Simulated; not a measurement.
# Ag2Se4Al2, PBE: a self-consistent calculation at fixed positions

Program: an electronic-structure code (development build), plane waves with its own PAW datasets. The cell is strained, with displaced atoms. It was generated, and needn't be a real material.

## Input

Lengths are in Å, energies in eV and positions fractional. Keys for the starting density, mixing and convergence are left out.

```yaml
crystal:
  lattice:
    - [0.010523, 6.043727, 0.007594]
    - [6.032972, 0.010523, -0.00645]
    - [3.027568, 3.020271, -5.443054]
  atoms:
    - { symbol: Ag, position: [0.005429, 0.985968, 0.975438] }
    - { symbol: Ag, position: [0.783298, 0.289013, 0.455855] }
    - { symbol: Se, position: [0.399901, 0.403604, 0.747247] }
    - { symbol: Se, position: [0.561531, 0.105342, 0.27017] }
    - { symbol: Se, position: [0.888291, 0.83212, 0.743728] }
    - { symbol: Se, position: [0.171719, 0.640965, 0.229077] }
    - { symbol: Al, position: [0.490726, 0.525859, 0.976216] }
    - { symbol: Al, position: [0.231851, 0.751498, 0.499698] }
kpoints:
  mp_grid: { grid: [4, 4, 4], shift: [0.5, 0.5, 0.5] }
magnetization:
  spin_polarized: false
scf:
  occupations: { method: fermi_dirac }
  lower_state_search: "off"
hamiltonian:
  pseudopotentials: { kind: paw }
  xc: pbe
basis:
  ecutwfc: 420
```

## Result

- Free energy: -38136.6456 eV per cell, -4767.0807 eV per atom (its zero depends on the PAW datasets)
- Energy extrapolated to zero smearing: -38136.6456 eV per cell
- Valence electrons: 108
- k-points at the start of the run: 32
- Spin: not polarised

Electrons near each atom are the smooth valence density's integral over a sphere (radii in Å: Ag 1.40, Se 1.40, Al 1.40). The spheres may overlap, only waves up to 11 Å⁻¹ are summed, and the values aren't ionic charges.

| Atom | Electrons |
|---|---|
| Ag 1 | 18.03 |
| Ag 2 | 18.01 |
| Se 3 | 15.14 |
| Se 4 | 15.10 |
| Se 5 | 15.26 |
| Se 6 | 15.25 |
| Al 7 | 2.30 |
| Al 8 | 2.35 |

Long-wave Fourier components of the smooth valence density, as the integral over the cell of the density times exp(-iG·r), in electrons:

| h k l | d, Å | Re | Im |
|---|---|---|---|
| 0 0 1 | 5.444 | -0.32 | -1.55 |
| 1 0 0 | 5.290 | 11.4 | 7.55 |
| 0 1 1 | 5.282 | 9.13 | 14.1 |
| 1 0 1 | 5.279 | 10.2 | -9.96 |
| 0 1 0 | 5.272 | 8.40 | -6.21 |
| 1 1 1 | 4.277 | -0.57 | 8.70 |
| 1 -1 0 | 4.262 | -0.19 | -7.56 |
| 1 1 0 | 3.364 | 27.5 | 38.2 |
| 1 1 2 | 3.363 | 28.8 | -38.9 |
| 1 -1 -1 | 3.361 | 24.1 | -51.1 |
| 1 -1 1 | 3.351 | 29.9 | 50.9 |
| 1 0 -1 | 3.115 | 14.2 | -20.0 |
| 0 1 2 | 3.113 | 22.0 | -8.10 |
| 1 0 2 | 3.108 | 9.89 | 15.5 |

This state isn't known to be the ground state.
